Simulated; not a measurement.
# Rh3Se2Pr, PBE: a self-consistent calculation at fixed positions

Program: an electronic-structure code (development build), plane waves with its own PAW datasets. The cell is a slab in vacuum. It was generated, and needn't be a real material.

## Input

Lengths are in Å, energies in eV and positions fractional. Keys for the starting density, mixing and convergence are left out.

```yaml
crystal:
  lattice:
    - [5.93705, 0.0, 0.0]
    - [2.83951, -5.624513, 0.0]
    - [0.0, 0.0, 12.186958]
  atoms:
    - { symbol: Rh, position: [0.471734, 0.478946, 0.04967], spin: 2.74 }
    - { symbol: Rh, position: [0.529328, 0.947057, 0.09696], spin: 2.74 }
    - { symbol: Se, position: [0.329188, 0.348883, 0.22435] }
    - { symbol: Se, position: [0.73917, 0.617555, 0.238474] }
    - { symbol: Pr, position: [0.990568, 0.988305, 0.22098], spin: -3.1 }
    - { symbol: Rh, position: [0.988811, 0.515464, 0.079979], spin: 2.74 }
kpoints:
  mp_grid: { grid: [4, 3, 1], shift: [0.0, 0.0, 0.0] }
magnetization:
  spin_polarized: true
scf:
  occupations: { method: fermi_dirac }
  lower_state_search: "off"
hamiltonian:
  pseudopotentials: { kind: paw }
  xc: pbe
basis:
  ecutwfc: 420
```

## Result

- Free energy: -37078.7402 eV per cell, -6179.7900 eV per atom (its zero depends on the PAW datasets)
- Valence electrons: 96
- Spin: collinear
- Total spin moment of the cell: about -0.2 μB

Electrons near each atom are the smooth valence density's integral over a sphere (radii in Å: Rh 1.40, Se 1.40, Pr 1.40). The spheres may overlap, only waves up to 11 Å⁻¹ are summed, and the values aren't ionic charges. The spin moments are the program's own, from other spheres that don't overlap.

| Atom | Electrons | Spin moment, μB |
|---|---|---|
| Rh 1 | 15.84 | 0.86 |
| Rh 2 | 15.92 | 0.52 |
| Se 3 | 14.94 | 0.08 |
| Se 4 | 15.03 | 0.05 |
| Pr 5 | 10.31 | -2.43 |
| Rh 6 | 16.09 | 0.49 |

Long-wave Fourier components of the smooth valence density, as its integral over the cell times exp(-iG·r), in electrons:

| h k l | d, Å | Re | Im |
|---|---|---|---|
| 0 0 1 | 12.187 | 49.6 | -65.3 |
| 0 0 2 | 6.093 | -11.9 | -46.1 |
| 0 1 0 | 5.625 | -24.4 | 3.10 |
| 1 0 0 | 5.300 | -12.4 | 3.40 |
| 1 1 0 | 5.201 | -20.5 | 5.56 |
| 0 1 1 | 5.107 | -13.4 | 14.9 |
| 0 1 -1 | 5.107 | -16.7 | -10.4 |
| 1 0 1 | 4.860 | -8.11 | 3.86 |
| 1 0 -1 | 4.860 | -15.1 | -4.30 |
| 1 1 1 | 4.783 | -7.81 | 20.4 |
| 1 1 -1 | 4.783 | -13.7 | -12.2 |
| 0 1 2 | 4.133 | -1.94 | 9.35 |
| 0 1 -2 | 4.133 | -6.53 | -6.26 |
| 0 0 3 | 4.062 | -7.78 | -5.74 |

This state isn't known to be the ground state. An open f shell has many self-consistent states, and a run often ends in a higher one.
